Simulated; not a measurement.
# C4Cu2Rb2, PBE +U: a self-consistent calculation at fixed positions

Program: an electronic-structure code (development build), plane waves with its own PAW datasets. The cell is strained, with displaced atoms. It was generated, and needn't be a real material.

## Input

Lengths are in Å, energies in eV and positions fractional. Keys for the starting density, mixing and convergence are left out.

```yaml
crystal:
  lattice:
    - [8.779212, 0.068515, 0.252327]
    - [0.034257, 4.411247, 0.027662]
    - [0.139082, 0.030494, 5.099781]
  atoms:
    - { symbol: C, position: [0.997059, 0.996928, 0.37568] }
    - { symbol: C, position: [0.501339, 0.999153, 0.379052] }
    - { symbol: C, position: [0.997659, 0.997093, 0.624305] }
    - { symbol: C, position: [0.50164, 0.000408, 0.618013] }
    - { symbol: Cu, position: [0.996597, 0.996763, 0.003875] }
    - { symbol: Cu, position: [0.497419, 0.988782, 0.995165] }
    - { symbol: Rb, position: [0.250772, 0.503095, 0.496322] }
    - { symbol: Rb, position: [0.74801, 0.509057, 0.49804] }
kpoints:
  mp_grid: { grid: [2, 4, 4], shift: [0.5, 0.0, 0.0] }
magnetization:
  spin_polarized: false
scf:
  occupations: { method: fermi_dirac }
  lower_state_search: "off"
hamiltonian:
  pseudopotentials: { kind: paw }
  xc: pbe
  hubbard: { projectors: atomic, sites: [{ species: Cu, l: d, u_eff: 5.95 }] }
basis:
  ecutwfc: 420
```

## Result

- Free energy: -20785.5114 eV per cell, -2598.1889 eV per atom (its zero depends on the PAW datasets)
- Energy extrapolated to zero smearing: -20785.5114 eV per cell
- Valence electrons: 72
- k-points at the start of the run: 16
- Spin: not polarised

Electrons near each atom are the smooth valence density's integral over a sphere (radii in Å: C 1.06, Cu 1.40, Rb 1.40). The spheres may overlap, only waves up to 11 Å⁻¹ are summed, and the values aren't ionic charges.

| Atom | Electrons |
|---|---|
| C 1 | 4.22 |
| C 2 | 4.32 |
| C 3 | 4.20 |
| C 4 | 4.34 |
| Cu 5 | 18.79 |
| Cu 6 | 18.72 |
| Rb 7 | 7.44 |
| Rb 8 | 7.45 |

Eigenvalues of the Hubbard occupation matrices (for one spin):

- Cu 5 3d: 0.97 0.99 0.99 1.00 1.00
- Cu 6 3d: 0.97 0.99 0.99 1.00 1.00

Long-wave Fourier components of the smooth valence density, as its integral over the cell times exp(-iG·r), in electrons:

| h k l | d, Å | Re | Im |
|---|---|---|---|
| 1 0 0 | 8.768 | -0.14 | 0.30 |
| 0 0 1 | 5.093 | 11.2 | -0.18 |
| 1 0 1 | 4.515 | 0.21 | -0.91 |
| 0 1 0 | 4.411 | 34.1 | 2.09 |
| 2 0 0 | 4.384 | 34.0 | 1.24 |
| 1 0 -1 | 4.301 | 0.29 | 0.83 |
| 1 1 0 | 3.964 | -0.10 | -0.46 |
| 1 -1 0 | 3.917 | 0.29 | 0.95 |
| 2 0 1 | 3.418 | 32.8 | 1.40 |
| 0 1 1 | 3.353 | 32.5 | 1.17 |
| 0 1 -1 | 3.315 | 32.3 | 0.72 |
| 2 0 -1 | 3.235 | 31.9 | 0.93 |
| 1 1 1 | 3.184 | 0.36 | -1.61 |
| 2 1 0 | 3.133 | 48.3 | 2.37 |

This state isn't known to be the ground state.
